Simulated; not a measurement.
# Sr2BrN, a composed functional: a self-consistent calculation at fixed positions

Program: an electronic-structure code (development build), plane waves with its own PAW datasets. The cell is a crystal's, with a point defect. It was generated, and needn't be a real material.

## Input

Lengths are in Å, energies in eV and positions fractional. Keys for the starting density, mixing and convergence are left out.

```yaml
crystal:
  lattice:
    - [3.88495, -0.000424, 0.020471]
    - [-1.942842, 3.424984, -0.042724]
    - [0.038139, -2.352622, 7.300855]
  atoms:
    - { symbol: Sr, position: [0.219237, 0.463418, 0.674421] }
    - { symbol: Br, position: [0.761567, 0.553914, 0.313766] }
    - { symbol: "N", position: [0.496732, 0.993272, 0.494567] }
    - { symbol: Sr, position: [0.99873, 0.007037, 0.995453] }
kpoints:
  mp_grid: { grid: [5, 6, 3], shift: [0.5, 0.0, 0.5] }
magnetization:
  spin_polarized: false
scf:
  occupations: { method: fermi_dirac, width: 0.0193 }
  lower_state_search: "off"
hamiltonian:
  pseudopotentials: { kind: paw }
  xc:
    exchange: { pbe: { weight: 1.0, kappa: 0.598, mu: 0.1788 } }
    correlation: { pbe: { weight: 1.0, beta: 0.0631 } }
basis:
  ecutwfc: 420
```

## Result

- Free energy: -10173.6964 eV per cell, -2543.4241 eV per atom (its zero depends on the PAW datasets)
- Energy extrapolated to zero smearing: -10173.6924 eV per cell
- Valence electrons: 32
- k-points at the start of the run: 46
- Spin: not polarised

Electrons near each atom are the smooth valence density's integral over a sphere (radii in Å: Sr 1.40, Br 1.40, N 1.02). The spheres may overlap, only waves up to 11 Å⁻¹ are summed, and the values aren't ionic charges.

| Atom | Electrons |
|---|---|
| Sr 1 | 8.19 |
| Br 2 | 6.01 |
| N 3 | 4.43 |
| Sr 4 | 8.10 |

Long-wave Fourier components of the smooth valence density, as the integral over the cell of the density times exp(-iG·r), in electrons:

| h k l | d, Å | Re | Im |
|---|---|---|---|
| 0 0 1 | 7.278 | -2.61 | 2.00 |
| 0 0 2 | 3.639 | 3.50 | -1.39 |
| 0 1 -1 | 3.393 | 2.91 | 1.23 |
| 1 0 0 | 3.339 | 2.61 | -1.72 |
| 1 -1 0 | 3.330 | 2.41 | 2.22 |
| 0 1 0 | 3.250 | 0.59 | -0.31 |
| 1 -1 1 | 3.245 | 0.80 | -1.42 |
| 1 0 -1 | 3.228 | 0.68 | 0.37 |
| 0 1 -2 | 2.926 | 13.5 | -2.24 |
| 1 0 1 | 2.873 | 13.4 | 1.81 |
| 1 -1 -1 | 2.850 | 13.4 | -0.56 |
| 1 -1 2 | 2.697 | 5.33 | -0.19 |
| 1 0 -2 | 2.673 | 5.19 | 1.16 |
| 0 1 1 | 2.670 | 5.05 | -1.65 |

This state isn't known to be the ground state.
